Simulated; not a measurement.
# Pt3In3Yb3, r2SCAN +U: a self-consistent calculation at fixed positions

Program: an electronic-structure code (development build), plane waves with its own PAW datasets. The cell is a known structure type with other elements put in, then strained and with its atoms displaced. It was generated, and needn't be a real material.

## Input

Lengths are in Å, energies in eV and positions fractional. Keys for the starting density, mixing and convergence are left out.

```yaml
crystal:
  lattice:
    - [3.522773, 6.278595, 0.172044]
    - [-3.768017, 6.420187, -0.017909]
    - [0.09825, 0.046028, 3.75544]
  atoms:
    - { symbol: Pt, position: [0.044073, 0.994736, 0.560789] }
    - { symbol: In, position: [0.282154, 0.752122, 0.020447] }
    - { symbol: In, position: [0.755099, 0.995989, 0.933973] }
    - { symbol: In, position: [0.021335, 0.203695, 0.993559] }
    - { symbol: Yb, position: [0.597018, 0.461227, 0.462337] }
    - { symbol: Yb, position: [0.434351, 0.945016, 0.496776] }
    - { symbol: Yb, position: [0.992207, 0.570391, 0.530996] }
    - { symbol: Pt, position: [0.319128, 0.368005, 0.038237] }
    - { symbol: Pt, position: [0.615805, 0.675087, 0.951004] }
kpoints:
  mp_grid: { grid: [3, 3, 5], shift: [0.0, 0.5, 0.5] }
magnetization:
  spin_polarized: false
scf:
  occupations: { method: fermi_dirac, width: 0.0566 }
hamiltonian:
  pseudopotentials: { kind: paw }
  xc: r2scan
  hubbard:
    projectors: all-electron-ortho-atomic
    sites: [{ species: Yb, l: f, u_eff: 2.23 }]
basis:
  ecutwfc: 500
```

## Result

- Free energy: -95863.2256 eV per cell, -10651.4695 eV per atom (its zero depends on the PAW datasets)
- Energy extrapolated to zero smearing: -95863.1975 eV per cell
- Valence electrons: 165
- k-points at the start of the run: 23
- Spin: not polarised

Electrons near each atom are the smooth valence density's integral over a sphere (radii in Å: Pt 1.40, In 1.40, Yb 1.40). The spheres may overlap, only waves up to 11 Å⁻¹ are summed, and the values aren't ionic charges.

| Atom | Electrons |
|---|---|
| Pt 1 | 17.73 |
| In 2 | 12.41 |
| In 3 | 11.67 |
| In 4 | 12.13 |
| Yb 5 | 22.51 |
| Yb 6 | 22.55 |
| Yb 7 | 22.23 |
| Pt 8 | 17.08 |
| Pt 9 | 17.83 |

Eigenvalues of the Hubbard occupation matrices (for one spin):

- Yb 5 4f: 0.97 0.98 0.98 0.98 0.99 0.99 0.99
- Yb 6 4f: 0.97 0.98 0.98 0.98 0.98 0.99 0.99
- Yb 7 4f: 0.97 0.98 0.98 0.99 0.99 0.99 0.99

Long-wave Fourier components of the smooth valence density, as its integral over the cell times exp(-iG·r), in electrons:

| h k l | d, Å | Re | Im |
|---|---|---|---|
| 0 1 0 | 6.425 | -7.68 | 15.2 |
| 1 1 0 | 6.344 | 2.63 | -21.2 |
| 1 0 0 | 6.208 | -10.0 | -4.80 |
| 0 0 1 | 3.751 | -15.5 | 7.41 |
| 1 2 0 | 3.722 | 17.0 | -18.5 |
| 1 -1 0 | 3.639 | 9.34 | -0.43 |
| 2 1 0 | 3.595 | 1.84 | 21.7 |
| 1 0 1 | 3.296 | -10.5 | 5.44 |
| 0 1 -1 | 3.288 | 7.88 | -16.1 |
| 1 1 1 | 3.266 | 4.82 | 8.36 |
| 0 2 0 | 3.212 | 36.3 | 4.91 |
| 0 1 1 | 3.193 | -4.84 | 1.19 |
| 1 1 -1 | 3.193 | 2.90 | 14.4 |
| 2 2 0 | 3.172 | 9.31 | -20.1 |

This state isn't known to be the ground state.
